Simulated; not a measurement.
# Hg2GeRb4, a composed functional: a self-consistent calculation at fixed positions

Program: an electronic-structure code (development build), plane waves with its own PAW datasets. The cell is disordered. It was generated, and needn't be a real material.

## Input

Lengths are in Å, energies in eV and positions fractional. Keys for the starting density, mixing and convergence are left out.

```yaml
crystal:
  lattice:
    - [7.41733, 0.377615, -0.722174]
    - [0.065352, 6.330143, -0.056563]
    - [0.363235, -0.859801, 6.300822]
  atoms:
    - { symbol: Hg, position: [0.852397, 0.882296, 0.974522] }
    - { symbol: Ge, position: [0.145437, 0.98748, 0.764558] }
    - { symbol: Rb, position: [0.439294, 0.585665, 0.535683] }
    - { symbol: Rb, position: [0.694759, 0.398236, 0.017079] }
    - { symbol: Rb, position: [0.962157, 0.530903, 0.552133] }
    - { symbol: Rb, position: [0.69788, 0.042749, 0.45917] }
    - { symbol: Hg, position: [0.184329, 0.615392, 0.031653] }
kpoints:
  mp_grid: { grid: [3, 3, 3], shift: [0.5, 0.0, 0.5] }
magnetization:
  spin_polarized: false
scf:
  occupations: { method: fermi_dirac, width: 0.0345 }
  lower_state_search: "off"
hamiltonian:
  pseudopotentials: { kind: paw }
  xc: { exchange: slater, correlation: vwn5 }
basis:
  ecutwfc: 420
```

## Result

- Free energy: -43945.8965 eV per cell, -6277.9852 eV per atom (its zero depends on the PAW datasets)
- Energy extrapolated to zero smearing: -43945.8936 eV per cell
- Valence electrons: 90
- k-points at the start of the run: 14
- Spin: not polarised

Electrons near each atom are the smooth valence density's integral over a sphere (radii in Å: Hg 1.40, Ge 1.40, Rb 1.40). The spheres may overlap, only waves up to 11 Å⁻¹ are summed, and the values aren't ionic charges.

| Atom | Electrons |
|---|---|
| Hg 1 | 18.61 |
| Ge 2 | 12.59 |
| Rb 3 | 7.46 |
| Rb 4 | 7.46 |
| Rb 5 | 7.48 |
| Rb 6 | 7.47 |
| Hg 7 | 18.53 |

Long-wave Fourier components of the smooth valence density, as its integral over the cell times exp(-iG·r), in electrons:

| h k l | d, Å | Re | Im |
|---|---|---|---|
| 1 0 0 | 7.442 | 21.8 | 0.73 |
| 0 0 1 | 6.300 | 22.8 | 13.4 |
| 0 1 0 | 6.256 | 0.58 | 23.7 |
| 1 1 0 | 4.926 | 16.3 | 25.0 |
| 1 0 -1 | 4.900 | 10.1 | -10.6 |
| 0 1 -1 | 4.789 | 3.65 | 3.25 |
| 1 0 1 | 4.722 | 22.8 | 7.27 |
| 1 -1 0 | 4.662 | 0.63 | 1.63 |
| 1 1 -1 | 4.164 | -1.56 | 15.9 |
| 0 1 1 | 4.156 | -1.11 | 26.2 |
| 1 -1 1 | 3.903 | 14.9 | 7.72 |
| 2 0 0 | 3.721 | -16.6 | -7.67 |
| 1 1 1 | 3.648 | 17.4 | 25.2 |
| 1 -1 -1 | 3.610 | -5.57 | -13.5 |

This state isn't known to be the ground state.
